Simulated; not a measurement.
# Rh4Ti4As4, PBE: a self-consistent calculation at fixed positions

Program: an electronic-structure code (development build), plane waves with its own PAW datasets. The cell is a crystal's, with a point defect. It was generated, and needn't be a real material.

## Input

Lengths are in Å, energies in eV and positions fractional. Keys for the starting density, mixing and convergence are left out.

```yaml
crystal:
  lattice:
    - [6.327427, -0.00192, 0.002037]
    - [-0.001157, 3.811371, 0.003224]
    - [0.002375, 0.006242, 7.386928]
  atoms:
    - { symbol: Rh, position: [0.831164, 0.209848, 0.088161] }
    - { symbol: Ti, position: [0.650613, 0.742658, 0.565073] }
    - { symbol: Rh, position: [0.341436, 0.233917, 0.447521] }
    - { symbol: Rh, position: [0.126255, 0.70211, 0.920446] }
    - { symbol: Ti, position: [0.969232, 0.280639, 0.673831] }
    - { symbol: Rh, position: [0.484751, 0.824886, 0.159537] }
    - { symbol: Ti, position: [0.49074, 0.210045, 0.827447] }
    - { symbol: Ti, position: [0.030971, 0.677362, 0.315528] }
    - { symbol: As, position: [0.220351, 0.279788, 0.102022] }
    - { symbol: As, position: [0.283661, 0.707884, 0.624248] }
    - { symbol: As, position: [0.7532, 0.172069, 0.382387] }
    - { symbol: As, position: [0.758869, 0.826595, 0.871516] }
kpoints:
  mp_grid: { grid: [3, 5, 3], shift: [0.5, 0.0, 0.5] }
magnetization:
  spin_polarized: false
scf:
  occupations: { method: fermi_dirac }
  lower_state_search: "off"
hamiltonian:
  pseudopotentials: { kind: paw }
  xc: pbe
basis:
  ecutwfc: 420
```

## Result

- Free energy: -55040.1107 eV per cell, -4586.6759 eV per atom (its zero depends on the PAW datasets)
- Energy extrapolated to zero smearing: -55039.9663 eV per cell
- Valence electrons: 176
- k-points at the start of the run: 23
- Spin: not polarised

Electrons near each atom are the smooth valence density's integral over a sphere (radii in Å: Rh 1.40, Ti 1.40, As 1.40). The spheres may overlap, only waves up to 11 Å⁻¹ are summed, and the values aren't ionic charges.

| Atom | Electrons |
|---|---|
| Rh 1 | 16.79 |
| Ti 2 | 11.58 |
| Rh 3 | 16.61 |
| Rh 4 | 16.79 |
| Ti 5 | 11.01 |
| Rh 6 | 16.26 |
| Ti 7 | 11.11 |
| Ti 8 | 10.98 |
| As 9 | 14.80 |
| As 10 | 14.87 |
| As 11 | 14.84 |
| As 12 | 14.94 |

Long-wave Fourier components of the smooth valence density, as the integral over the cell of the density times exp(-iG·r), in electrons:

| h k l | d, Å | Re | Im |
|---|---|---|---|
| 0 0 1 | 7.387 | 6.94 | -3.19 |
| 1 0 0 | 6.327 | -0.67 | -3.27 |
| 1 0 1 | 4.807 | 11.7 | 4.13 |
| 1 0 -1 | 4.804 | 9.78 | 1.27 |
| 0 1 0 | 3.811 | 8.32 | -2.00 |
| 0 0 2 | 3.693 | 11.3 | -3.92 |
| 0 1 1 | 3.389 | -11.6 | -0.83 |
| 0 1 -1 | 3.385 | 21.0 | 9.61 |
| 1 -1 0 | 3.266 | -17.6 | 21.3 |
| 1 1 0 | 3.264 | -8.20 | 14.9 |
| 1 0 2 | 3.191 | -14.3 | 0.83 |
| 1 0 -2 | 3.189 | 12.2 | -10.5 |
| 2 0 0 | 3.164 | -20.3 | 6.36 |
| 1 -1 -1 | 2.988 | -6.98 | -0.81 |

This state isn't known to be the ground state.
